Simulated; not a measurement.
# BiCl3Zr, a composed functional: a self-consistent calculation at fixed positions

Program: an electronic-structure code (development build), plane waves with its own PAW datasets. The cell is a known structure type with other elements put in, at an estimated volume. It was generated, and needn't be a real material.

## Input

Lengths are in Å, energies in eV and positions fractional. Keys for the starting density, mixing and convergence are left out.

```yaml
crystal:
  lattice:
    - [3.590468, 3.594735, 0.0]
    - [3.590468, -3.594735, 0.0]
    - [0.0, 0.0, -5.040066]
  atoms:
    - { symbol: Bi, position: [0.0, 0.0, 0.0] }
    - { symbol: Cl, position: [0.482, 0.038, 0.5] }
    - { symbol: Cl, position: [0.962, 0.518, 0.5] }
    - { symbol: Cl, position: [0.48, 0.52, 0.0] }
    - { symbol: Zr, position: [0.469, 0.531, 0.5] }
kpoints:
  mp_grid: { grid: [2, 2, 2], shift: [0, 0, 0] }
magnetization:
  spin_polarized: false
scf:
  occupations: { method: fermi_dirac, width: 0.0958 }
hamiltonian:
  pseudopotentials: { kind: paw }
  xc:
    exchange: pbe
    correlation: pbe
    exx: { coeff: 0.124, omega: 0.103 }
basis:
  ecutwfc: 420
```

## Result

The hybrid ran on the mesh above. Its free energy and density were then corrected to a 4×4×4 mesh, by adding the change that a PBE run showed between the two meshes.

- Free energy: -19825.8632 eV per cell, -3965.1726 eV per atom (its zero depends on the PAW datasets)
- Valence electrons: 48
- k-points at the start of the run: 6
- Spin: not polarised

Electrons near each atom are the smooth valence density's integral over a sphere (radii in Å: Bi 1.40, Cl 1.28, Zr 1.40). The spheres may overlap, only waves up to 11 Å⁻¹ are summed, and the values aren't ionic charges.

| Atom | Electrons |
|---|---|
| Bi 1 | 12.61 |
| Cl 2 | 6.27 |
| Cl 3 | 6.27 |
| Cl 4 | 6.29 |
| Zr 5 | 9.99 |

Long-wave Fourier components of the smooth valence density, as its integral over the cell times exp(-iG·r), in electrons:

| h k l | d, Å | Re | Im |
|---|---|---|---|
| 0 1 0 | 5.081 | -2.65 | 1.71 |
| 1 0 0 | 5.081 | -2.65 | -1.71 |
| 0 0 1 | 5.040 | -2.75 | 0.00 |
| 1 -1 0 | 3.595 | 11.8 | 0.72 |
| 1 1 0 | 3.591 | 12.0 | 0.00 |
| 0 1 1 | 3.578 | 11.9 | -0.26 |
| 0 1 -1 | 3.578 | 11.9 | -0.26 |
| 1 0 1 | 3.578 | 11.9 | 0.26 |
| 1 0 -1 | 3.578 | 11.9 | 0.26 |
| 1 -1 1 | 2.927 | 11.9 | 1.02 |
| 1 -1 -1 | 2.927 | 11.9 | 1.02 |
| 1 1 1 | 2.924 | 11.9 | 0.00 |
| 1 1 -1 | 2.924 | 11.9 | 0.00 |
| 0 2 0 | 2.540 | 18.3 | -4.26 |

This state isn't known to be the ground state.
